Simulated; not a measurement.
# Ru2Zn6, r2SCAN: a self-consistent calculation at fixed positions

Program: an electronic-structure code (development build), plane waves with its own PAW datasets. The cell is strained, with displaced atoms. It was generated, and needn't be a real material.

## Input

Lengths are in Å, energies in eV and positions fractional. Keys for the starting density, mixing and convergence are left out.

```yaml
crystal:
  lattice:
    - [0.009402, 3.944403, 0.013981]
    - [3.868908, 0.009402, -0.01026]
    - [1.960321, 1.94806, -8.033649]
  atoms:
    - { symbol: Ru, position: [0.132271, 0.103897, 0.765667] }
    - { symbol: Ru, position: [0.847756, 0.877386, 0.244482] }
    - { symbol: Zn, position: [0.517005, 0.973367, 0.999966] }
    - { symbol: Zn, position: [0.001532, 0.483132, 0.995439] }
    - { symbol: Zn, position: [0.750706, 0.23893, 0.495586] }
    - { symbol: Zn, position: [0.245959, 0.757492, 0.499455] }
    - { symbol: Zn, position: [0.634236, 0.636285, 0.747622] }
    - { symbol: Zn, position: [0.37871, 0.377635, 0.244046] }
kpoints:
  mp_grid: { grid: [5, 5, 3], shift: [0.5, 0.5, 0.0] }
magnetization:
  spin_polarized: false
scf:
  occupations: { method: fermi_dirac, width: 0.1152 }
  lower_state_search: "off"
hamiltonian:
  pseudopotentials: { kind: paw }
  xc: r2scan
basis:
  ecutwfc: 500
```

## Result

- Free energy: -31735.8899 eV per cell, -3966.9862 eV per atom (its zero depends on the PAW datasets)
- Energy extrapolated to zero smearing: -31735.8085 eV per cell
- Valence electrons: 104
- k-points at the start of the run: 38
- Spin: not polarised

Electrons near each atom are the smooth valence density's integral over a sphere (radii in Å: Ru 1.40, Zn 1.40). The spheres may overlap, only waves up to 11 Å⁻¹ are summed, and the values aren't ionic charges.

| Atom | Electrons |
|---|---|
| Ru 1 | 14.97 |
| Ru 2 | 14.95 |
| Zn 3 | 11.36 |
| Zn 4 | 11.33 |
| Zn 5 | 11.22 |
| Zn 6 | 11.22 |
| Zn 7 | 11.28 |
| Zn 8 | 11.28 |

Long-wave Fourier components of the smooth valence density, as the integral over the cell of the density times exp(-iG·r), in electrons:

| h k l | d, Å | Re | Im |
|---|---|---|---|
| 0 0 1 | 8.035 | 2.19 | -0.08 |
| 0 0 2 | 4.018 | -4.41 | 1.68 |
| 1 0 0 | 3.837 | 1.78 | 2.39 |
| 1 0 1 | 3.824 | 5.38 | 1.99 |
| 0 1 1 | 3.766 | 1.04 | 0.96 |
| 0 1 0 | 3.757 | 5.59 | 2.19 |
| 1 0 -1 | 3.187 | -3.02 | -1.68 |
| 1 0 2 | 3.165 | 1.21 | 1.48 |
| 0 1 2 | 3.144 | -0.36 | 0.27 |
| 0 1 -1 | 3.128 | -0.53 | -1.20 |
| 1 1 1 | 2.769 | 1.56 | -1.44 |
| 1 -1 0 | 2.755 | 1.71 | 3.26 |
| 0 0 3 | 2.678 | -4.00 | 0.24 |
| 1 1 0 | 2.619 | -1.27 | -0.91 |

This state isn't known to be the ground state.
